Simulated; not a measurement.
# Er2Ag4, PBE: a self-consistent calculation at fixed positions

Program: an electronic-structure code (development build), plane waves with its own PAW datasets. The cell is a known structure type with other elements put in, then strained and with its atoms displaced. It was generated, and needn't be a real material.

## Input

Lengths are in Å, energies in eV and positions fractional. Keys for the starting density, mixing and convergence are left out.

```yaml
crystal:
  lattice:
    - [-0.015904, 4.332593, 4.315261]
    - [4.332314, 0.01843, 4.280926]
    - [4.414178, 4.380123, -0.063434]
  atoms:
    - { symbol: Er, position: [0.016474, 0.009441, 0.965641] }
    - { symbol: Er, position: [0.224821, 0.25465, 0.273755] }
    - { symbol: Ag, position: [0.631714, 0.597132, 0.649296] }
    - { symbol: Ag, position: [0.130358, 0.640879, 0.628669] }
    - { symbol: Ag, position: [0.621878, 0.59827, 0.167874] }
    - { symbol: Ag, position: [0.568618, 0.153, 0.630828] }
kpoints:
  mp_grid: { grid: [4, 4, 4], shift: [0.0, 0.5, 0.5] }
magnetization:
  spin_polarized: false
scf:
  occupations: { method: fermi_dirac }
  lower_state_search: "off"
hamiltonian:
  pseudopotentials: { kind: paw }
  xc: pbe
basis:
  ecutwfc: 420
```

## Result

- Free energy: -54535.1652 eV per cell, -9089.1942 eV per atom (its zero depends on the PAW datasets)
- Energy extrapolated to zero smearing: -54534.5612 eV per cell
- Valence electrons: 120
- k-points at the start of the run: 32
- Spin: not polarised

Electrons near each atom are the smooth valence density's integral over a sphere (radii in Å: Er 1.40, Ag 1.40). The spheres may overlap, only waves up to 11 Å⁻¹ are summed, and the values aren't ionic charges.

| Atom | Electrons |
|---|---|
| Er 1 | 19.86 |
| Er 2 | 19.86 |
| Ag 3 | 17.92 |
| Ag 4 | 17.94 |
| Ag 5 | 17.93 |
| Ag 6 | 17.95 |

Long-wave Fourier components of the smooth valence density, as its integral over the cell times exp(-iG·r), in electrons:

| h k l | d, Å | Re | Im |
|---|---|---|---|
| 0 0 1 | 5.100 | -8.75 | 8.51 |
| 1 0 0 | 5.027 | -5.24 | -1.87 |
| 1 1 1 | 5.002 | -4.87 | -2.51 |
| 0 1 0 | 4.974 | -9.77 | -1.45 |
| 0 1 1 | 4.380 | 3.34 | 5.57 |
| 1 0 1 | 4.347 | 6.43 | 2.38 |
| 1 1 0 | 4.329 | 4.14 | -5.08 |
| 1 0 -1 | 3.114 | 27.8 | 2.66 |
| 1 1 2 | 3.109 | 29.7 | 7.18 |
| 0 1 -1 | 3.077 | 29.5 | -2.77 |
| 1 -1 0 | 3.062 | 30.6 | -9.93 |
| 2 1 1 | 3.057 | 28.0 | 9.81 |
| 1 2 1 | 3.045 | 29.1 | -4.55 |
| 0 1 2 | 2.666 | 35.8 | 30.3 |

This state isn't known to be the ground state.
